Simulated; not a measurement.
# Si6V3, r2SCAN: a self-consistent calculation at fixed positions

Program: an electronic-structure code (development build), plane waves with its own PAW datasets. The cell is a known structure type with other elements put in, at an estimated volume. It was generated, and needn't be a real material.

## Input

Lengths are in Å, energies in eV and positions fractional. Keys for the starting density, mixing and convergence are left out.

```yaml
crystal:
  lattice:
    - [4.71398519, 0.0, 0.0]
    - [-2.3569926, 4.08243452, 0.0]
    - [0.0, 0.0, 6.4790254]
  atoms:
    - { symbol: Si, position: [0.167, 0.334, 0.0] }
    - { symbol: Si, position: [0.833, 0.167, 0.66667] }
    - { symbol: Si, position: [0.666, 0.833, 0.33333] }
    - { symbol: Si, position: [0.833, 0.666, 0.0] }
    - { symbol: Si, position: [0.167, 0.833, 0.66667] }
    - { symbol: Si, position: [0.334, 0.167, 0.33333] }
    - { symbol: V, position: [0.5, 0.0, 0.0] }
    - { symbol: V, position: [0.5, 0.5, 0.66667] }
    - { symbol: V, position: [0.0, 0.5, 0.33333] }
kpoints:
  mp_grid: { grid: [5, 5, 3], shift: [0.0, 0.0, 0.0] }
magnetization:
  spin_polarized: false
scf:
  occupations: { method: cold, width: 0.115 }
  lower_state_search: "off"
hamiltonian:
  pseudopotentials: { kind: paw }
  xc: r2scan
basis:
  ecutwfc: 500
```

## Result

- Free energy: -12589.0363 eV per cell, -1398.7818 eV per atom (its zero depends on the PAW datasets)
- Energy extrapolated to zero smearing: -12589.0326 eV per cell
- Valence electrons: 63
- k-points at the start of the run: 10
- Spin: not polarised

Electrons near each atom are the smooth valence density's integral over a sphere (radii in Å: Si 1.40, V 1.40). The spheres may overlap, only waves up to 11 Å⁻¹ are summed, and the values aren't ionic charges.

| Atom | Electrons |
|---|---|
| Si 1 | 3.55 |
| Si 2 | 3.55 |
| Si 3 | 3.55 |
| Si 4 | 3.55 |
| Si 5 | 3.55 |
| Si 6 | 3.55 |
| V 7 | 12.38 |
| V 8 | 12.38 |
| V 9 | 12.38 |

Long-wave Fourier components of the smooth valence density, as its integral over the cell times exp(-iG·r), in electrons:

| h k l | d, Å | Re | Im |
|---|---|---|---|
| 1 -1 0 | 4.082 | -8.03 | 0.00 |
| 0 1 0 | 4.082 | -8.03 | 0.00 |
| 1 0 0 | 4.082 | -8.03 | 0.00 |
| 1 -1 1 | 3.454 | -7.71 | 13.3 |
| 1 -1 -1 | 3.454 | -7.71 | -13.3 |
| 0 1 1 | 3.454 | 15.4 | 0.00 |
| 0 1 -1 | 3.454 | 15.4 | 0.00 |
| 1 0 1 | 3.454 | -7.71 | -13.3 |
| 1 0 -1 | 3.454 | -7.71 | 13.3 |
| 0 1 2 | 2.538 | 13.4 | 0.00 |
| 0 1 -2 | 2.538 | 13.4 | 0.00 |
| 1 0 2 | 2.538 | -6.70 | 11.6 |
| 1 0 -2 | 2.538 | -6.70 | -11.6 |
| 1 -1 2 | 2.538 | -6.70 | -11.6 |

This state isn't known to be the ground state.
